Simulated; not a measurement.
# Zr2Al4C5Be, PBE: a self-consistent calculation at fixed positions

Program: an electronic-structure code (development build), plane waves with its own PAW datasets. The cell is a crystal's, with a point defect. It was generated, and needn't be a real material.

## Input

Lengths are in Å, energies in eV and positions fractional. Keys for the starting density, mixing and convergence are left out.

```yaml
crystal:
  lattice:
    - [3.365952, -0.027903, 0.019045]
    - [-1.70714, 2.869031, 0.053359]
    - [-1.612771, 1.264008, 13.906767]
  atoms:
    - { symbol: Zr, position: [0.596802, 0.350836, 0.89043] }
    - { symbol: Al, position: [0.152607, 0.800371, 0.524425] }
    - { symbol: Al, position: [0.352892, 0.608967, 0.052712] }
    - { symbol: C, position: [0.000961, 0.045069, 0.003716] }
    - { symbol: C, position: [0.28573, 0.728167, 0.802006] }
    - { symbol: Al, position: [0.091901, 0.903912, 0.206995] }
    - { symbol: Zr, position: [0.865971, 0.06342, 0.692006] }
    - { symbol: C, position: [0.53765, 0.378424, 0.579695] }
    - { symbol: C, position: [0.414835, 0.562677, 0.18916] }
    - { symbol: Al, position: [0.514142, 0.582015, 0.356735] }
    - { symbol: C, position: [0.1075, 0.851394, 0.393745] }
    - { symbol: Be, position: [0.863911, 0.189899, 0.458583] }
kpoints:
  mp_grid: { grid: [6, 6, 2], shift: [0.0, 0.5, 0.0] }
magnetization:
  spin_polarized: false
scf:
  occupations: { method: fermi_dirac }
  lower_state_search: "off"
hamiltonian:
  pseudopotentials: { kind: paw }
  xc: pbe
basis:
  ecutwfc: 420
```

## Result

- Free energy: -11863.1394 eV per cell, -988.5949 eV per atom (its zero depends on the PAW datasets)
- Energy extrapolated to zero smearing: -11863.0818 eV per cell
- Valence electrons: 58
- k-points at the start of the run: 36
- Spin: not polarised

Electrons near each atom are the smooth valence density's integral over a sphere (radii in Å: Zr 1.40, Al 1.40, C 1.06, Be 1.31). The spheres may overlap, only waves up to 11 Å⁻¹ are summed, and the values aren't ionic charges.

| Atom | Electrons |
|---|---|
| Zr 1 | 10.28 |
| Al 2 | 3.70 |
| Al 3 | 3.20 |
| C 4 | 3.95 |
| C 5 | 3.83 |
| Al 6 | 2.99 |
| Zr 7 | 10.15 |
| C 8 | 3.90 |
| C 9 | 4.12 |
| Al 10 | 3.07 |
| C 11 | 4.19 |
| Be 12 | 2.64 |

Long-wave Fourier components of the smooth valence density, as its integral over the cell times exp(-iG·r), in electrons:

| h k l | d, Å | Re | Im |
|---|---|---|---|
| 0 0 1 | 13.885 | 2.04 | 11.7 |
| 0 0 2 | 6.942 | -1.91 | 2.92 |
| 0 0 3 | 4.628 | 0.96 | 2.24 |
| 0 0 4 | 3.471 | -4.49 | 7.89 |
| 1 -1 -1 | 2.916 | 1.68 | 0.72 |
| 1 -1 0 | 2.888 | 4.83 | -0.88 |
| 1 0 0 | 2.877 | -1.18 | 2.48 |
| 0 1 1 | 2.843 | 2.75 | 0.59 |
| 1 0 -1 | 2.838 | 2.76 | 0.30 |
| 0 1 0 | 2.838 | 1.32 | -3.22 |
| 1 -1 -2 | 2.821 | -8.33 | -2.96 |
| 1 0 1 | 2.796 | -9.34 | -0.29 |
| 0 0 5 | 2.777 | 0.39 | -1.11 |
| 1 -1 1 | 2.746 | 0.03 | -2.16 |

This state isn't known to be the ground state.
